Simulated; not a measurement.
# Ir4Si4, r2SCAN: a self-consistent calculation at fixed positions

Program: an electronic-structure code (development build), plane waves with its own PAW datasets. The cell is a known structure type with other elements put in, at an estimated volume. It was generated, and needn't be a real material.

## Input

Lengths are in Å, energies in eV and positions fractional. Keys for the starting density, mixing and convergence are left out.

```yaml
crystal:
  lattice:
    - [6.101531, 0.0, 0.0]
    - [0.0, 5.450675, 0.0]
    - [0.0, 0.0, 3.390279]
  atoms:
    - { symbol: Ir, position: [0.192, 0.01, 0.25] }
    - { symbol: Ir, position: [0.808, 0.99, 0.75] }
    - { symbol: Ir, position: [0.692, 0.49, 0.75] }
    - { symbol: Ir, position: [0.308, 0.51, 0.25] }
    - { symbol: Si, position: [0.59, 0.185, 0.25] }
    - { symbol: Si, position: [0.41, 0.815, 0.75] }
    - { symbol: Si, position: [0.09, 0.315, 0.75] }
    - { symbol: Si, position: [0.91, 0.685, 0.25] }
kpoints:
  mp_grid: { grid: [3, 4, 5], shift: [0.0, 0.5, 0.5] }
magnetization:
  spin_polarized: false
scf:
  occupations: { method: cold, width: 0.0115 }
  lower_state_search: "off"
hamiltonian:
  pseudopotentials: { kind: paw }
  xc: r2scan
basis:
  ecutwfc: 500
```

## Result

- Free energy: -50356.5313 eV per cell, -6294.5664 eV per atom (its zero depends on the PAW datasets)
- Energy extrapolated to zero smearing: -50356.5313 eV per cell
- Valence electrons: 84
- k-points at the start of the run: 12
- Spin: not polarised

Electrons near each atom are the smooth valence density's integral over a sphere (radii in Å: Ir 1.40, Si 1.40). The spheres may overlap, only waves up to 11 Å⁻¹ are summed, and the values aren't ionic charges.

| Atom | Electrons |
|---|---|
| Ir 1 | 16.41 |
| Ir 2 | 16.41 |
| Ir 3 | 16.41 |
| Ir 4 | 16.41 |
| Si 5 | 3.97 |
| Si 6 | 3.97 |
| Si 7 | 3.97 |
| Si 8 | 3.97 |

Long-wave Fourier components of the smooth valence density, as its integral over the cell times exp(-iG·r), in electrons:

| h k l | d, Å | Re | Im |
|---|---|---|---|
| 1 1 0 | 4.065 | 15.2 | 0.00 |
| 1 -1 0 | 4.065 | 15.2 | 0.00 |
| 2 0 0 | 3.051 | -28.5 | 0.00 |
| 1 0 1 | 2.963 | -34.7 | 0.00 |
| 1 0 -1 | 2.963 | 34.7 | 0.00 |
| 0 2 0 | 2.725 | 33.8 | 0.00 |
| 2 1 0 | 2.662 | -3.70 | 0.00 |
| 2 -1 0 | 2.662 | 3.70 | 0.00 |
| 1 1 1 | 2.604 | 1.16 | 0.00 |
| 1 1 -1 | 2.604 | -1.16 | 0.00 |
| 1 -1 1 | 2.604 | -1.16 | 0.00 |
| 1 -1 -1 | 2.604 | 1.16 | 0.00 |
| 1 2 0 | 2.488 | -2.99 | 0.00 |
| 1 -2 0 | 2.488 | 2.99 | 0.00 |

This state isn't known to be the ground state.
